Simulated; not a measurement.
# B3NaBa4N6, a composed functional: a self-consistent calculation at fixed positions

Program: an electronic-structure code (development build), plane waves with its own PAW datasets. The cell is a slab in vacuum. It was generated, and needn't be a real material.

## Input

Lengths are in Å, energies in eV and positions fractional. Keys for the starting density, mixing and convergence are left out.

```yaml
crystal:
  lattice:
    - [6.608917, 0.0, 0.0]
    - [2.024824, -6.417555, 0.0]
    - [0.0, 0.0, 21.06100866]
  atoms:
    - { symbol: B, position: [0.131173, 0.170761, 0.45172494] }
    - { symbol: B, position: [0.848983, 0.907496, 0.59641059] }
    - { symbol: B, position: [0.664873, 0.62785, 0.45598908] }
    - { symbol: Na, position: [0.382002, 0.365992, 0.5939142] }
    - { symbol: Ba, position: [0.356197, 0.882018, 0.58446387] }
    - { symbol: Ba, position: [0.149559, 0.666959, 0.44765589] }
    - { symbol: Ba, position: [0.669435, 0.129744, 0.46023117] }
    - { symbol: Ba, position: [0.896317, 0.381527, 0.59378696] }
    - { symbol: "N", position: [0.065103, 0.1014, 0.40358941] }
    - { symbol: "N", position: [0.022221, 0.735501, 0.58457753] }
    - { symbol: "N", position: [0.216577, 0.259182, 0.5018021] }
    - { symbol: "N", position: [0.699437, 0.06147, 0.58964412] }
    - { symbol: "N", position: [0.570757, 0.594577, 0.49978582] }
    - { symbol: "N", position: [0.731687, 0.766169, 0.40631568] }
kpoints:
  mp_grid: { grid: [3, 3, 1], shift: [0.0, 0.5, 0.0] }
magnetization:
  spin_polarized: false
scf:
  occupations: { method: cold, width: 0.0773 }
  lower_state_search: "off"
hamiltonian:
  pseudopotentials: { kind: paw }
  xc:
    exchange: { pbe: { weight: 1.0, kappa: 0.629, mu: 0.1765 } }
    correlation: { pbe: { weight: 1.0, beta: 0.044 } }
efield:
  axis: 3
  dipole_correction: true
basis:
  ecutwfc: 420
```

## Result

- Free energy: -27902.8289 eV per cell, -1993.0592 eV per atom (its zero depends on the PAW datasets)
- Energy extrapolated to zero smearing: -27902.8303 eV per cell
- Valence electrons: 88
- k-points at the start of the run: 5
- Spin: not polarised

Electrons near each atom are the smooth valence density's integral over a sphere (radii in Å: B 1.15, Na 1.40, Ba 1.40, N 1.02). The spheres may overlap, only waves up to 11 Å⁻¹ are summed, and the values aren't ionic charges.

| Atom | Electrons |
|---|---|
| B 1 | 4.56 |
| B 2 | 4.80 |
| B 3 | 4.49 |
| Na 4 | 8.32 |
| Ba 5 | 7.40 |
| Ba 6 | 7.35 |
| Ba 7 | 7.39 |
| Ba 8 | 7.38 |
| N 9 | 5.05 |
| N 10 | 4.97 |
| N 11 | 4.94 |
| N 12 | 5.23 |
| N 13 | 5.26 |
| N 14 | 4.70 |

Long-wave Fourier components of the smooth valence density, as its integral over the cell times exp(-iG·r), in electrons:

| h k l | d, Å | Re | Im |
|---|---|---|---|
| 0 0 1 | 21.061 | -77.3 | 9.19 |
| 0 0 2 | 10.530 | 49.7 | -13.5 |
| 0 0 3 | 7.020 | -16.3 | 10.9 |
| 0 1 0 | 6.418 | 1.85 | -1.25 |
| 1 0 0 | 6.303 | 1.91 | 0.20 |
| 0 1 1 | 6.139 | 1.98 | -1.31 |
| 0 1 -1 | 6.139 | -4.15 | 3.68 |
| 1 0 1 | 6.038 | 0.74 | -2.69 |
| 1 0 -1 | 6.038 | -2.57 | 3.11 |
| 0 1 2 | 5.480 | -5.76 | 2.79 |
| 0 1 -2 | 5.480 | 3.96 | -4.95 |
| 1 0 2 | 5.408 | -4.44 | 3.64 |
| 1 0 -2 | 5.408 | 1.38 | -6.04 |
| 1 1 0 | 5.378 | -1.34 | 5.67 |

This state isn't known to be the ground state.
